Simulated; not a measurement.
# TaPb3, a composed functional: a self-consistent calculation at fixed positions

Program: an electronic-structure code (development build), plane waves with its own PAW datasets. The cell is a known structure type with other elements put in, at an estimated volume. It was generated, and needn't be a real material.

## Input

Lengths are in Å, energies in eV and positions fractional. Keys for the starting density, mixing and convergence are left out.

```yaml
crystal:
  lattice:
    - [0.0, 4.739298, 0.0]
    - [4.739298, 0.0, 0.0]
    - [2.369649, 2.369649, -5.268477]
  atoms:
    - { symbol: Ta, position: [0.5, 0.5, 0.0] }
    - { symbol: Pb, position: [0.0, 0.0, 0.0] }
    - { symbol: Pb, position: [0.75, 0.25, 0.5] }
    - { symbol: Pb, position: [0.25, 0.75, 0.5] }
kpoints:
  mp_grid: { grid: [4, 4, 4], shift: [0.0, 0.0, 0.5] }
magnetization:
  spin_polarized: false
scf:
  occupations: { method: fermi_dirac }
  lower_state_search: "off"
hamiltonian:
  pseudopotentials: { kind: paw }
  xc:
    exchange: { pbe: { weight: 1.0, kappa: 0.677, mu: 0.2551 } }
    correlation: pbe
basis:
  ecutwfc: 420
```

## Result

- Free energy: -45849.3973 eV per cell, -11462.3493 eV per atom (its zero depends on the PAW datasets)
- Energy extrapolated to zero smearing: -45849.3109 eV per cell
- Valence electrons: 55
- k-points at the start of the run: 11
- Spin: not polarised

Electrons near each atom are the smooth valence density's integral over a sphere (radii in Å: Ta 1.40, Pb 1.40). The spheres may overlap, only waves up to 11 Å⁻¹ are summed, and the values aren't ionic charges.

| Atom | Electrons |
|---|---|
| Ta 1 | 10.71 |
| Pb 2 | 11.98 |
| Pb 3 | 11.98 |
| Pb 4 | 11.98 |

Long-wave Fourier components of the smooth valence density, as its integral over the cell times exp(-iG·r), in electrons:

| h k l | d, Å | Re | Im |
|---|---|---|---|
| 0 0 1 | 5.269 | -1.01 | 0.00 |
| 0 1 0 | 4.322 | 1.03 | 0.00 |
| 0 1 1 | 4.322 | 1.03 | 0.00 |
| 1 0 0 | 4.322 | 1.03 | 0.00 |
| 1 0 1 | 4.322 | 1.03 | 0.00 |
| 1 1 1 | 3.351 | -1.10 | 0.00 |
| 1 -1 0 | 3.351 | -1.10 | 0.00 |
| 1 1 0 | 2.828 | 26.9 | 0.00 |
| 1 1 2 | 2.828 | 26.9 | 0.00 |
| 1 -1 1 | 2.828 | 26.9 | 0.00 |
| 1 -1 -1 | 2.828 | 26.9 | 0.00 |
| 0 1 2 | 2.822 | 1.12 | 0.00 |
| 0 1 -1 | 2.822 | 1.12 | 0.00 |
| 1 0 2 | 2.822 | 1.12 | 0.00 |

This state isn't known to be the ground state.
